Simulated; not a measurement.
# Na4O8Co2Ge2, r2SCAN: a self-consistent calculation at fixed positions

Program: an electronic-structure code (development build), plane waves with its own PAW datasets. The cell is a slab in vacuum. It was generated, and needn't be a real material.

## Input

Lengths are in Å, energies in eV and positions fractional. Keys for the starting density, mixing and convergence are left out.

```yaml
crystal:
  lattice:
    - [5.408343, 0.0, 0.0]
    - [0.031137, -6.939658, 0.0]
    - [0.0, 0.0, 16.364729]
  atoms:
    - { symbol: Na, position: [0.328889, 0.250711, 0.099281] }
    - { symbol: Na, position: [0.691326, 0.739365, 0.257063] }
    - { symbol: O, position: [0.39078, 0.218088, 0.240573] }
    - { symbol: O, position: [0.617841, 0.728936, 0.078775] }
    - { symbol: O, position: [0.155331, 0.543209, 0.080948] }
    - { symbol: O, position: [0.852448, 0.033831, 0.236266] }
    - { symbol: O, position: [0.206819, 0.947641, 0.061421] }
    - { symbol: O, position: [0.806826, 0.440965, 0.219927] }
    - { symbol: Na, position: [0.192545, 0.482838, 0.258701] }
    - { symbol: Na, position: [0.829214, 0.98843, 0.101363] }
    - { symbol: Co, position: [0.21027, 0.001574, 0.260968] }
    - { symbol: Co, position: [0.811853, 0.494529, 0.106562] }
    - { symbol: O, position: [0.294932, 0.768797, 0.210358] }
    - { symbol: O, position: [0.714473, 0.265466, 0.050712] }
    - { symbol: Ge, position: [0.687552, 0.246496, 0.264565] }
    - { symbol: Ge, position: [0.325584, 0.7409, 0.105126] }
kpoints:
  mp_grid: { grid: [4, 3, 1], shift: [0.5, 0.5, 0.0] }
magnetization:
  spin_polarized: false
scf:
  occupations: { method: fermi_dirac }
  lower_state_search: "off"
hamiltonian:
  pseudopotentials: { kind: paw }
  xc: r2scan
basis:
  ecutwfc: 500
```

## Result

- Free energy: -29367.6549 eV per cell, -1835.4784 eV per atom (its zero depends on the PAW datasets)
- Energy extrapolated to zero smearing: -29367.4354 eV per cell
- Valence electrons: 146
- k-points at the start of the run: 6
- Spin: not polarised

Electrons near each atom are the smooth valence density's integral over a sphere (radii in Å: Na 1.40, O 0.95, Co 1.39, Ge 1.40). The spheres may overlap, only waves up to 11 Å⁻¹ are summed, and the values aren't ionic charges.

| Atom | Electrons |
|---|---|
| Na 1 | 8.47 |
| Na 2 | 8.42 |
| O 3 | 5.89 |
| O 4 | 5.82 |
| O 5 | 5.78 |
| O 6 | 5.74 |
| O 7 | 5.72 |
| O 8 | 5.86 |
| Na 9 | 8.54 |
| Na 10 | 8.64 |
| Co 11 | 16.93 |
| Co 12 | 16.95 |
| O 13 | 5.82 |
| O 14 | 5.48 |
| Ge 15 | 14.99 |
| Ge 16 | 15.78 |

Long-wave Fourier components of the smooth valence density, as its integral over the cell times exp(-iG·r), in electrons:

| h k l | d, Å | Re | Im |
|---|---|---|---|
| 0 0 1 | 16.365 | 60.4 | -111 |
| 0 0 2 | 8.182 | -40.2 | -62.1 |
| 0 1 0 | 6.940 | 0.00 | -1.08 |
| 0 1 1 | 6.389 | -11.6 | 4.39 |
| 0 1 -1 | 6.389 | -4.49 | 10.4 |
| 0 0 3 | 5.455 | -10.4 | 1.31 |
| 1 0 0 | 5.408 | -1.87 | -0.31 |
| 0 1 2 | 5.293 | 0.55 | 20.9 |
| 0 1 -2 | 5.293 | -21.0 | -1.68 |
| 1 0 1 | 5.135 | -1.60 | 3.10 |
| 1 0 -1 | 5.135 | 1.03 | 0.30 |
| 1 0 2 | 4.512 | 2.43 | 2.83 |
| 1 0 -2 | 4.512 | -1.03 | 3.35 |
| 0 1 3 | 4.289 | 22.9 | 8.85 |

This state isn't known to be the ground state.
